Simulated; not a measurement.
# Sb2Ba2Tl2, PBE: a self-consistent calculation at fixed positions

Program: an electronic-structure code (development build), plane waves with its own PAW datasets. The cell is a known structure type with other elements put in, then strained and with its atoms displaced. It was generated, and needn't be a real material.

## Input

Lengths are in Å, energies in eV and positions fractional. Keys for the starting density, mixing and convergence are left out.

```yaml
crystal:
  lattice:
    - [2.469282, 4.336483, -0.044818]
    - [-2.61341, 4.419696, -0.077316]
    - [0.068074, -0.147706, 10.361393]
  atoms:
    - { symbol: Sb, position: [0.274187, 0.39295, 0.248724] }
    - { symbol: Sb, position: [0.736051, 0.636795, 0.730577] }
    - { symbol: Ba, position: [0.908269, 0.045933, 0.004997] }
    - { symbol: Ba, position: [0.059181, 0.052584, 0.433777] }
    - { symbol: Tl, position: [0.31552, 0.251488, 0.746987] }
    - { symbol: Tl, position: [0.683923, 0.632827, 0.246716] }
kpoints:
  mp_grid: { grid: [4, 4, 2], shift: [0.5, 0.5, 0.5] }
magnetization:
  spin_polarized: false
scf:
  occupations: { method: fermi_dirac }
  lower_state_search: "off"
hamiltonian:
  pseudopotentials: { kind: paw }
  xc: pbe
basis:
  ecutwfc: 420
```

## Result

- Free energy: -47757.3636 eV per cell, -7959.5606 eV per atom (its zero depends on the PAW datasets)
- Energy extrapolated to zero smearing: -47757.3004 eV per cell
- Valence electrons: 76
- k-points at the start of the run: 16
- Spin: not polarised

Electrons near each atom are the smooth valence density's integral over a sphere (radii in Å: Sb 1.40, Ba 1.40, Tl 1.40). The spheres may overlap, only waves up to 11 Å⁻¹ are summed, and the values aren't ionic charges.

| Atom | Electrons |
|---|---|
| Sb 1 | 13.27 |
| Sb 2 | 13.14 |
| Ba 3 | 7.33 |
| Ba 4 | 7.40 |
| Tl 5 | 11.41 |
| Tl 6 | 11.51 |

Long-wave Fourier components of the smooth valence density, as its integral over the cell times exp(-iG·r), in electrons:

| h k l | d, Å | Re | Im |
|---|---|---|---|
| 0 0 1 | 10.358 | -0.86 | -4.05 |
| 0 0 2 | 5.179 | -33.8 | 0.51 |
| 0 1 0 | 4.457 | -12.1 | -4.41 |
| 1 1 0 | 4.375 | -16.4 | -5.10 |
| 1 0 0 | 4.333 | -0.37 | 1.09 |
| 0 1 -1 | 4.132 | 1.36 | -6.01 |
| 1 1 -1 | 4.071 | -1.79 | 13.9 |
| 0 1 1 | 4.057 | 0.97 | 4.52 |
| 1 0 -1 | 4.002 | 6.00 | 4.80 |
| 1 0 1 | 3.992 | -6.01 | 2.10 |
| 1 1 1 | 3.991 | 6.34 | -2.95 |
| 0 0 3 | 3.453 | 6.14 | -3.79 |
| 0 1 -2 | 3.421 | 23.3 | -5.75 |
| 1 1 -2 | 3.389 | 27.5 | -2.60 |

This state isn't known to be the ground state.
